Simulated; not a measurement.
# C4Cl8H4, r2SCAN: a self-consistent calculation at fixed positions

Program: an electronic-structure code (development build), plane waves with its own PAW datasets. The cell is a known structure type with other elements put in, at an estimated volume. It was generated, and needn't be a real material.

## Input

Lengths are in Å, energies in eV and positions fractional. Keys for the starting density, mixing and convergence are left out.

```yaml
crystal:
  lattice:
    - [5.96302, 0.0, 0.0]
    - [2.98151, -5.735689, 0.0]
    - [0.583928, 0.0, -9.498174]
  atoms:
    - { symbol: C, position: [0.32971, 0.73732, 0.42199] }
    - { symbol: C, position: [0.93297, 0.73732, 0.07801] }
    - { symbol: C, position: [0.67029, 0.26268, 0.57801] }
    - { symbol: C, position: [0.06703, 0.26268, 0.92199] }
    - { symbol: Cl, position: [0.96452, 0.77844, 0.41871] }
    - { symbol: Cl, position: [0.25704, 0.77844, 0.08129] }
    - { symbol: Cl, position: [0.03548, 0.22156, 0.58129] }
    - { symbol: Cl, position: [0.74296, 0.22156, 0.91871] }
    - { symbol: Cl, position: [0.43754, 0.63738, 0.643] }
    - { symbol: Cl, position: [0.92508, 0.63738, 0.857] }
    - { symbol: Cl, position: [0.56246, 0.36262, 0.357] }
    - { symbol: Cl, position: [0.07492, 0.36262, 0.143] }
    - { symbol: H, position: [0.418, 0.88, 0.367] }
    - { symbol: H, position: [0.702, 0.88, 0.133] }
    - { symbol: H, position: [0.582, 0.12, 0.633] }
    - { symbol: H, position: [0.298, 0.12, 0.867] }
kpoints:
  mp_grid: { grid: [4, 3, 2], shift: [0.5, 0.5, 0.5] }
magnetization:
  spin_polarized: false
scf:
  occupations: { method: fermi_dirac, width: 0.1275 }
  lower_state_search: "off"
hamiltonian:
  pseudopotentials: { kind: paw }
  xc: r2scan
basis:
  ecutwfc: 500
```

## Result

- Free energy: -9723.5489 eV per cell, -607.7218 eV per atom (its zero depends on the PAW datasets)
- Energy extrapolated to zero smearing: -9723.3645 eV per cell
- Valence electrons: 76
- k-points at the start of the run: 12
- Spin: not polarised

Electrons near each atom are the smooth valence density's integral over a sphere (radii in Å: C 1.06, Cl 1.28, H 0.66). The spheres may overlap, only waves up to 11 Å⁻¹ are summed, and the values aren't ionic charges.

| Atom | Electrons |
|---|---|
| C 1 | 3.22 |
| C 2 | 3.22 |
| C 3 | 3.22 |
| C 4 | 3.22 |
| Cl 5 | 6.09 |
| Cl 6 | 6.09 |
| Cl 7 | 6.09 |
| Cl 8 | 6.09 |
| Cl 9 | 6.05 |
| Cl 10 | 6.05 |
| Cl 11 | 6.05 |
| Cl 12 | 6.05 |
| H 13 | 0.61 |
| H 14 | 0.61 |
| H 15 | 0.61 |
| H 16 | 0.61 |

Long-wave Fourier components of the smooth valence density, as its integral over the cell times exp(-iG·r), in electrons:

| h k l | d, Å | Re | Im |
|---|---|---|---|
| 0 1 0 | 5.736 | -9.66 | 0.00 |
| 1 0 0 | 5.283 | 11.1 | 0.00 |
| 1 1 0 | 5.283 | 11.1 | 0.00 |
| 0 1 1 | 4.910 | 4.80 | 0.00 |
| 0 1 -1 | 4.910 | -4.80 | 0.00 |
| 0 0 2 | 4.749 | 12.7 | 0.00 |
| 1 0 1 | 4.728 | 4.96 | 0.00 |
| 1 1 1 | 4.728 | -4.96 | 0.00 |
| 1 0 -1 | 4.514 | 15.4 | 0.00 |
| 1 1 -1 | 4.514 | -15.4 | 0.00 |
| 0 1 2 | 3.658 | 3.42 | 0.00 |
| 0 1 -2 | 3.658 | 3.42 | 0.00 |
| 1 0 2 | 3.632 | -3.10 | 0.00 |
| 1 1 2 | 3.632 | -3.10 | 0.00 |

This state isn't known to be the ground state.
